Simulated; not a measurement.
# Pd2Br4, r2SCAN: a self-consistent calculation at fixed positions

Program: an electronic-structure code (development build), plane waves with its own PAW datasets. The cell is a known structure type with other elements put in, at an estimated volume. It was generated, and needn't be a real material.

## Input

Lengths are in Å, energies in eV and positions fractional. Keys for the starting density, mixing and convergence are left out.

```yaml
crystal:
  lattice:
    - [2.21820806, 3.25368801, 0.0]
    - [2.21820806, -3.25368801, 0.0]
    - [0.0, 0.0, -11.82727405]
  atoms:
    - { symbol: Pd, position: [0.334, 0.666, 0.0] }
    - { symbol: Pd, position: [0.666, 0.334, 0.5] }
    - { symbol: Br, position: [0.056, 0.944, 0.868] }
    - { symbol: Br, position: [0.944, 0.056, 0.368] }
    - { symbol: Br, position: [0.389, 0.611, 0.632] }
    - { symbol: Br, position: [0.611, 0.389, 0.132] }
kpoints:
  mp_grid: { grid: [5, 5, 2], shift: [0.5, 0.5, 0.5] }
magnetization:
  spin_polarized: false
scf:
  occupations: { method: fermi_dirac }
  lower_state_search: "off"
hamiltonian:
  pseudopotentials: { kind: paw }
  xc: r2scan
basis:
  ecutwfc: 500
```

## Result

- Free energy: -25143.7321 eV per cell, -4190.6220 eV per atom (its zero depends on the PAW datasets)
- Energy extrapolated to zero smearing: -25143.6671 eV per cell
- Valence electrons: 64
- k-points at the start of the run: 9
- Spin: not polarised

Electrons near each atom are the smooth valence density's integral over a sphere (radii in Å: Pd 1.40, Br 1.40). The spheres may overlap, only waves up to 11 Å⁻¹ are summed, and the values aren't ionic charges.

| Atom | Electrons |
|---|---|
| Pd 1 | 17.09 |
| Pd 2 | 17.09 |
| Br 3 | 6.05 |
| Br 4 | 6.05 |
| Br 5 | 6.05 |
| Br 6 | 6.05 |

Long-wave Fourier components of the smooth valence density, as the integral over the cell of the density times exp(-iG·r), in electrons:

| h k l | d, Å | Re | Im |
|---|---|---|---|
| 0 0 2 | 5.914 | 29.7 | 0.00 |
| 0 1 0 | 3.666 | -12.0 | 0.00 |
| 1 0 0 | 3.666 | -12.0 | 0.00 |
| 0 1 1 | 3.501 | -5.21 | 20.8 |
| 0 1 -1 | 3.501 | 5.21 | 20.8 |
| 1 0 1 | 3.501 | 5.21 | -20.8 |
| 1 0 -1 | 3.501 | -5.21 | -20.8 |
| 1 -1 0 | 3.254 | -6.01 | 0.00 |
| 1 -1 1 | 3.137 | -1.49 | 14.1 |
| 1 -1 -1 | 3.137 | 1.49 | 14.1 |
| 0 1 2 | 3.116 | -12.1 | 10.2 |
| 0 1 -2 | 3.116 | -12.1 | -10.2 |
| 1 0 2 | 3.116 | -12.1 | 10.2 |
| 1 0 -2 | 3.116 | -12.1 | -10.2 |

This state isn't known to be the ground state.
